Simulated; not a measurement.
# Rh4Sr2B4, PBE: a self-consistent calculation at fixed positions

Program: an electronic-structure code (development build), plane waves with its own PAW datasets. The cell is strained, with displaced atoms. It was generated, and needn't be a real material.

## Input

Lengths are in Å, energies in eV and positions fractional. Keys for the starting density, mixing and convergence are left out.

```yaml
crystal:
  lattice:
    - [-0.049346, 4.685502, 3.005484]
    - [-0.029856, -4.74201, 3.094166]
    - [5.440295, 0.017189, -3.120392]
  atoms:
    - { symbol: Rh, position: [0.341971, 0.320049, 0.712555] }
    - { symbol: Rh, position: [0.602401, 0.603509, 0.235913] }
    - { symbol: Rh, position: [0.393175, 0.886985, 0.776496] }
    - { symbol: Rh, position: [0.099274, 0.600738, 0.253553] }
    - { symbol: Sr, position: [0.000545, 0.013383, 0.014496] }
    - { symbol: Sr, position: [0.739685, 0.254618, 0.50982] }
    - { symbol: B, position: [0.336003, 0.69024, 0.014381] }
    - { symbol: B, position: [0.697511, 0.324909, 0.004745] }
    - { symbol: B, position: [0.399437, 0.568461, 0.492418] }
    - { symbol: B, position: [0.069682, 0.902442, 0.505103] }
kpoints:
  mp_grid: { grid: [4, 4, 4], shift: [0.5, 0.0, 0.0] }
magnetization:
  spin_polarized: false
scf:
  occupations: { method: fermi_dirac }
  lower_state_search: "off"
hamiltonian:
  pseudopotentials: { kind: paw }
  xc: pbe
basis:
  ecutwfc: 420
```

## Result

- Free energy: -33328.3675 eV per cell, -3332.8367 eV per atom (its zero depends on the PAW datasets)
- Energy extrapolated to zero smearing: -33328.3212 eV per cell
- Valence electrons: 100
- k-points at the start of the run: 32
- Spin: not polarised

Electrons near each atom are the smooth valence density's integral over a sphere (radii in Å: Rh 1.40, Sr 1.40, B 1.15). The spheres may overlap, only waves up to 11 Å⁻¹ are summed, and the values aren't ionic charges.

| Atom | Electrons |
|---|---|
| Rh 1 | 16.56 |
| Rh 2 | 16.60 |
| Rh 3 | 16.64 |
| Rh 4 | 16.82 |
| Sr 5 | 8.12 |
| Sr 6 | 8.11 |
| B 7 | 2.80 |
| B 8 | 3.11 |
| B 9 | 2.91 |
| B 10 | 3.08 |

Long-wave Fourier components of the smooth valence density, as its integral over the cell times exp(-iG·r), in electrons:

| h k l | d, Å | Re | Im |
|---|---|---|---|
| 0 0 1 | 5.399 | -0.05 | -1.11 |
| 1 -1 0 | 4.713 | -0.77 | -1.31 |
| 0 1 -1 | 4.695 | -12.5 | -17.3 |
| 1 0 -1 | 4.637 | -15.4 | 16.4 |
| 0 1 0 | 4.623 | -12.9 | 7.79 |
| 1 0 0 | 4.552 | -13.4 | -15.1 |
| 1 -1 -1 | 3.559 | 2.08 | 2.54 |
| 1 -1 1 | 3.543 | 4.92 | 0.60 |
| 1 1 -1 | 3.049 | -0.04 | 0.88 |
| 0 1 -2 | 2.981 | 22.8 | -19.2 |
| 1 0 -2 | 2.970 | 16.0 | 16.4 |
| 0 1 1 | 2.926 | 20.8 | 26.7 |
| 1 0 1 | 2.903 | 17.2 | -15.3 |
| 1 -2 1 | 2.729 | -11.0 | -5.25 |

This state isn't known to be the ground state.
